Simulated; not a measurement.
# Si4Br4Se4, PBE: a self-consistent calculation at fixed positions

Program: an electronic-structure code (development build), plane waves with its own PAW datasets. The cell is a known structure type with other elements put in, then strained and with its atoms displaced. It was generated, and needn't be a real material.

## Input

Lengths are in Å, energies in eV and positions fractional. Keys for the starting density, mixing and convergence are left out.

```yaml
crystal:
  lattice:
    - [8.057947, 0.049801, -0.014783]
    - [0.059025, 9.527869, -0.001752]
    - [-0.007105, -0.00071, 3.874538]
  atoms:
    - { symbol: Si, position: [0.130452, 0.121671, 0.275144] }
    - { symbol: Si, position: [0.902541, 0.879373, 0.716651] }
    - { symbol: Si, position: [0.599501, 0.389126, 0.300659] }
    - { symbol: Si, position: [0.373238, 0.616465, 0.684134] }
    - { symbol: Br, position: [0.526431, 0.827233, 0.208924] }
    - { symbol: Br, position: [0.492892, 0.172485, 0.7717] }
    - { symbol: Br, position: [0.021075, 0.686168, 0.225974] }
    - { symbol: Br, position: [0.996355, 0.355629, 0.752184] }
    - { symbol: Se, position: [0.816204, 0.086745, 0.349272] }
    - { symbol: Se, position: [0.163958, 0.961589, 0.781541] }
    - { symbol: Se, position: [0.330971, 0.437869, 0.168195] }
    - { symbol: Se, position: [0.665677, 0.536854, 0.774551] }
kpoints:
  mp_grid: { grid: [3, 2, 5], shift: [0.5, 0.5, 0.5] }
magnetization:
  spin_polarized: false
scf:
  occupations: { method: fermi_dirac }
  lower_state_search: "off"
hamiltonian:
  pseudopotentials: { kind: paw }
  xc: pbe
basis:
  ecutwfc: 420
```

## Result

- Free energy: -35551.9178 eV per cell, -2962.6598 eV per atom (its zero depends on the PAW datasets)
- Energy extrapolated to zero smearing: -35551.7947 eV per cell
- Valence electrons: 108
- k-points at the start of the run: 15
- Spin: not polarised

Electrons near each atom are the smooth valence density's integral over a sphere (radii in Å: Si 1.40, Br 1.40, Se 1.40). The spheres may overlap, only waves up to 11 Å⁻¹ are summed, and the values aren't ionic charges.

| Atom | Electrons |
|---|---|
| Si 1 | 2.95 |
| Si 2 | 3.02 |
| Si 3 | 3.20 |
| Si 4 | 2.91 |
| Br 5 | 5.94 |
| Br 6 | 5.97 |
| Br 7 | 5.97 |
| Br 8 | 5.97 |
| Se 9 | 14.81 |
| Se 10 | 15.12 |
| Se 11 | 15.05 |
| Se 12 | 15.01 |

Long-wave Fourier components of the smooth valence density, as its integral over the cell times exp(-iG·r), in electrons:

| h k l | d, Å | Re | Im |
|---|---|---|---|
| 0 1 0 | 9.527 | -1.75 | -5.66 |
| 1 0 0 | 8.057 | -1.10 | -0.14 |
| 1 1 0 | 6.190 | 22.7 | 0.14 |
| 1 -1 0 | 6.115 | 19.2 | -1.49 |
| 0 2 0 | 4.764 | 30.3 | -0.93 |
| 1 2 0 | 4.123 | 20.7 | -3.99 |
| 1 -2 0 | 4.079 | -23.5 | -0.38 |
| 2 0 0 | 4.029 | -9.35 | -3.95 |
| 0 0 1 | 3.874 | 3.63 | 3.68 |
| 2 1 0 | 3.727 | 10.8 | 1.96 |
| 2 -1 0 | 3.694 | -13.3 | -6.42 |
| 0 1 -1 | 3.590 | -4.62 | 2.59 |
| 0 1 1 | 3.589 | -15.5 | 3.61 |
| 1 0 -1 | 3.497 | -5.54 | -13.1 |

This state isn't known to be the ground state.
